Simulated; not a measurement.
# Te4Mg2Ga2, BLYP: a self-consistent calculation at fixed positions

Program: an electronic-structure code (development build), plane waves with its own PAW datasets. The cell is a known structure type with other elements put in, at an estimated volume. It was generated, and needn't be a real material.

## Input

Lengths are in Å, energies in eV and positions fractional. Keys for the starting density, mixing and convergence are left out.

```yaml
crystal:
  lattice:
    - [2.462202, 4.264658, 0.0]
    - [-2.462202, 4.264658, 0.0]
    - [0.0, 0.0, 9.554339]
  atoms:
    - { symbol: Te, position: [0.3333, 0.3334, 0.08837] }
    - { symbol: Te, position: [0.6666, 0.6667, 0.58837] }
    - { symbol: Te, position: [0.3333, 0.3334, 0.41163] }
    - { symbol: Te, position: [0.6667, 0.6667, 0.91163] }
    - { symbol: Mg, position: [0.6667, 0.6666, 0.25] }
    - { symbol: Mg, position: [0.3334, 0.3333, 0.75] }
    - { symbol: Ga, position: [0.0, 0.0, 0.0] }
    - { symbol: Ga, position: [0.0, 0.0, 0.5] }
kpoints:
  mp_grid: { grid: [4, 4, 2], shift: [0.0, 0.0, 0.0] }
magnetization:
  spin_polarized: false
scf:
  occupations: { method: fermi_dirac, width: 0.0159 }
  lower_state_search: "off"
hamiltonian:
  pseudopotentials: { kind: paw }
  xc: blyp
basis:
  ecutwfc: 420
```

## Result

- Free energy: -39426.9353 eV per cell, -4928.3669 eV per atom (its zero depends on the PAW datasets)
- Energy extrapolated to zero smearing: -39426.9337 eV per cell
- Valence electrons: 110
- k-points at the start of the run: 20
- Spin: not polarised

Electrons near each atom are the smooth valence density's integral over a sphere (radii in Å: Te 1.40, Mg 1.40, Ga 1.40). The spheres may overlap, only waves up to 11 Å⁻¹ are summed, and the values aren't ionic charges.

| Atom | Electrons |
|---|---|
| Te 1 | 14.15 |
| Te 2 | 14.15 |
| Te 3 | 14.15 |
| Te 4 | 14.15 |
| Mg 5 | 8.72 |
| Mg 6 | 8.72 |
| Ga 7 | 11.86 |
| Ga 8 | 11.86 |

Long-wave Fourier components of the smooth valence density, as its integral over the cell times exp(-iG·r), in electrons:

| h k l | d, Å | Re | Im |
|---|---|---|---|
| 0 0 2 | 4.777 | 27.9 | 0.00 |
| 0 1 0 | 4.265 | -10.8 | 0.00 |
| 1 0 0 | 4.265 | -10.8 | 0.00 |
| 1 1 0 | 4.265 | -10.8 | 0.00 |
| 0 1 1 | 3.894 | -7.32 | 0.01 |
| 0 1 -1 | 3.894 | 7.32 | -0.01 |
| 1 0 1 | 3.894 | -7.32 | 0.00 |
| 1 0 -1 | 3.894 | 7.33 | 0.01 |
| 1 1 1 | 3.894 | 7.32 | 0.00 |
| 1 1 -1 | 3.894 | -7.33 | 0.01 |
| 0 1 2 | 3.181 | 17.1 | 0.01 |
| 0 1 -2 | 3.181 | 17.1 | 0.01 |
| 1 0 2 | 3.181 | 17.1 | 0.00 |
| 1 0 -2 | 3.181 | 17.1 | -0.01 |

This state isn't known to be the ground state.
